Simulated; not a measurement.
# CB4Li4, revPBE: a self-consistent calculation at fixed positions

Program: an electronic-structure code (development build), plane waves with its own PAW datasets. The cell is a crystal's, with a point defect. It was generated, and needn't be a real material.

## Input

Lengths are in Å, energies in eV and positions fractional. Keys for the starting density, mixing and convergence are left out.

```yaml
crystal:
  lattice:
    - [3.998443, -0.009728, 0.042454]
    - [-0.009728, 4.160751, 0.086133]
    - [0.072883, 0.147869, 7.070138]
  atoms:
    - { symbol: C, position: [0.494229, 0.004384, 0.798862] }
    - { symbol: B, position: [0.234165, 0.509139, 0.032268] }
    - { symbol: B, position: [0.495224, 0.712032, 0.945088] }
    - { symbol: B, position: [0.78408, 0.525224, 0.083968] }
    - { symbol: B, position: [0.524416, 0.226927, 0.939753] }
    - { symbol: Li, position: [0.021529, 0.015639, 0.524703] }
    - { symbol: Li, position: [0.50744, 0.474638, 0.506769] }
    - { symbol: Li, position: [0.535003, 0.979174, 0.217991] }
    - { symbol: Li, position: [0.956754, 0.458218, 0.783776] }
kpoints:
  mp_grid: { grid: [5, 4, 3], shift: [0.0, 0.5, 0.0] }
magnetization:
  spin_polarized: false
scf:
  occupations: { method: fermi_dirac, width: 0.0259 }
  lower_state_search: "off"
hamiltonian:
  pseudopotentials: { kind: paw }
  xc: revpbe
basis:
  ecutwfc: 420
```

## Result

- Free energy: -1695.0175 eV per cell, -188.3353 eV per atom (its zero depends on the PAW datasets)
- Energy extrapolated to zero smearing: -1695.0158 eV per cell
- Valence electrons: 28
- k-points at the start of the run: 30
- Spin: not polarised

Electrons near each atom are the smooth valence density's integral over a sphere (radii in Å: C 1.06, B 1.15, Li 1.40). The spheres may overlap, only waves up to 11 Å⁻¹ are summed, and the values aren't ionic charges.

| Atom | Electrons |
|---|---|
| C 1 | 4.04 |
| B 2 | 3.25 |
| B 3 | 3.78 |
| B 4 | 2.85 |
| B 5 | 3.55 |
| Li 6 | 2.48 |
| Li 7 | 2.46 |
| Li 8 | 2.81 |
| Li 9 | 2.96 |

Long-wave Fourier components of the smooth valence density, as its integral over the cell times exp(-iG·r), in electrons:

| h k l | d, Å | Re | Im |
|---|---|---|---|
| 0 0 1 | 7.064 | 6.81 | 4.01 |
| 0 1 0 | 4.158 | -1.07 | -0.49 |
| 1 0 0 | 3.998 | -6.25 | 0.98 |
| 0 1 1 | 3.651 | -1.42 | 1.16 |
| 0 0 2 | 3.532 | 3.02 | 0.97 |
| 0 1 -1 | 3.520 | -3.61 | 0.50 |
| 1 0 1 | 3.511 | -2.96 | 0.18 |
| 1 0 -1 | 3.448 | -3.89 | 0.33 |
| 1 -1 0 | 2.890 | -2.75 | 0.12 |
| 1 1 0 | 2.874 | -2.32 | -0.88 |
| 0 1 2 | 2.749 | -3.24 | 0.77 |
| 1 1 1 | 2.704 | -3.88 | -0.86 |
| 1 -1 -1 | 2.688 | -5.40 | 2.48 |
| 1 0 2 | 2.675 | 0.55 | -3.12 |

This state isn't known to be the ground state.
